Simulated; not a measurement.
# Li6Ce2Ga4, PBE +U: a self-consistent calculation at fixed positions

Program: an electronic-structure code (development build), plane waves with its own PAW datasets. The cell is a known structure type with other elements put in, at an estimated volume. It was generated, and needn't be a real material.

## Input

Lengths are in Å, energies in eV and positions fractional. Keys for the starting density, mixing and convergence are left out.

```yaml
crystal:
  lattice:
    - [0.0, 7.39208543, 0.0]
    - [4.26782602, 0.0, 0.0]
    - [0.0, 0.0, 6.82049497]
  atoms:
    - { symbol: Li, position: [0.33335, 0.99995, 0.647] }
    - { symbol: Li, position: [0.83335, 0.49995, 0.647] }
    - { symbol: Li, position: [0.16665, 0.50005, 0.353] }
    - { symbol: Li, position: [0.66665, 5.0e-05, 0.353] }
    - { symbol: Li, position: [0.0, 0.0, 0.5] }
    - { symbol: Li, position: [0.5, 0.5, 0.5] }
    - { symbol: Ce, position: [0.0, 0.0, 0.0] }
    - { symbol: Ce, position: [0.5, 0.5, 0.0] }
    - { symbol: Ga, position: [0.33335, 0.99995, 0.25328] }
    - { symbol: Ga, position: [0.83335, 0.49995, 0.25328] }
    - { symbol: Ga, position: [0.16665, 0.50005, 0.74672] }
    - { symbol: Ga, position: [0.66665, 5.0e-05, 0.74672] }
kpoints:
  mp_grid: { grid: [3, 4, 3], shift: [0.5, 0.0, 0.0] }
magnetization:
  spin_polarized: true
scf:
  occupations: { method: fermi_dirac, width: 0.132 }
hamiltonian:
  pseudopotentials: { kind: paw }
  xc: pbe
  hubbard:
    projectors: all-electron-ortho-atomic
    sites: [{ species: Ce, l: f, u_eff: 6.18 }]
basis:
  ecutwfc: 420
```

## Result

- Free energy: -29512.7265 eV per cell, -2459.3939 eV per atom (its zero depends on the PAW datasets)
- Energy extrapolated to zero smearing: -29512.4845 eV per cell
- Valence electrons: 94
- k-points at the start of the run: 19
- Spin: collinear
- Total spin moment of the cell: about 2.4 μB

Electrons near each atom are the smooth valence density's integral over a sphere (radii in Å: Li 1.40, Ce 1.40, Ga 1.40). The spheres may overlap, only waves up to 11 Å⁻¹ are summed, and the values aren't ionic charges. The spin moments are the program's own, from other spheres that don't overlap.

| Atom | Electrons | Spin moment, μB |
|---|---|---|
| Li 1 | 3.00 | 0.00 |
| Li 2 | 3.00 | 0.00 |
| Li 3 | 3.00 | 0.00 |
| Li 4 | 3.00 | 0.00 |
| Li 5 | 2.74 | 0.00 |
| Li 6 | 2.74 | 0.00 |
| Ce 7 | 9.36 | 1.01 |
| Ce 8 | 9.36 | 1.01 |
| Ga 9 | 12.05 | 0.01 |
| Ga 10 | 12.05 | 0.01 |
| Ga 11 | 12.05 | 0.01 |
| Ga 12 | 12.05 | 0.01 |

Long-wave Fourier components of the smooth valence density, as its integral over the cell times exp(-iG·r), in electrons:

| h k l | d, Å | Re | Im |
|---|---|---|---|
| 0 0 1 | 6.821 | 6.83 | 0.00 |
| 1 1 0 | 3.696 | -7.85 | 0.00 |
| 1 -1 0 | 3.696 | -7.88 | 0.00 |
| 2 0 0 | 3.696 | -7.87 | 0.00 |
| 0 0 2 | 3.410 | -26.0 | 0.00 |
| 1 1 1 | 3.250 | -18.2 | 0.00 |
| 1 1 -1 | 3.250 | 36.5 | 0.00 |
| 1 -1 1 | 3.250 | -18.2 | 0.00 |
| 1 -1 -1 | 3.250 | 36.5 | 0.00 |
| 2 0 1 | 3.250 | 36.5 | 0.00 |
| 2 0 -1 | 3.250 | -18.3 | 0.00 |
| 1 1 2 | 2.506 | 22.3 | 0.00 |
| 1 1 -2 | 2.506 | 31.3 | 0.00 |
| 1 -1 2 | 2.506 | 22.3 | 0.00 |

This state isn't known to be the ground state. An open f shell has many self-consistent states, and a run often ends in a higher one.
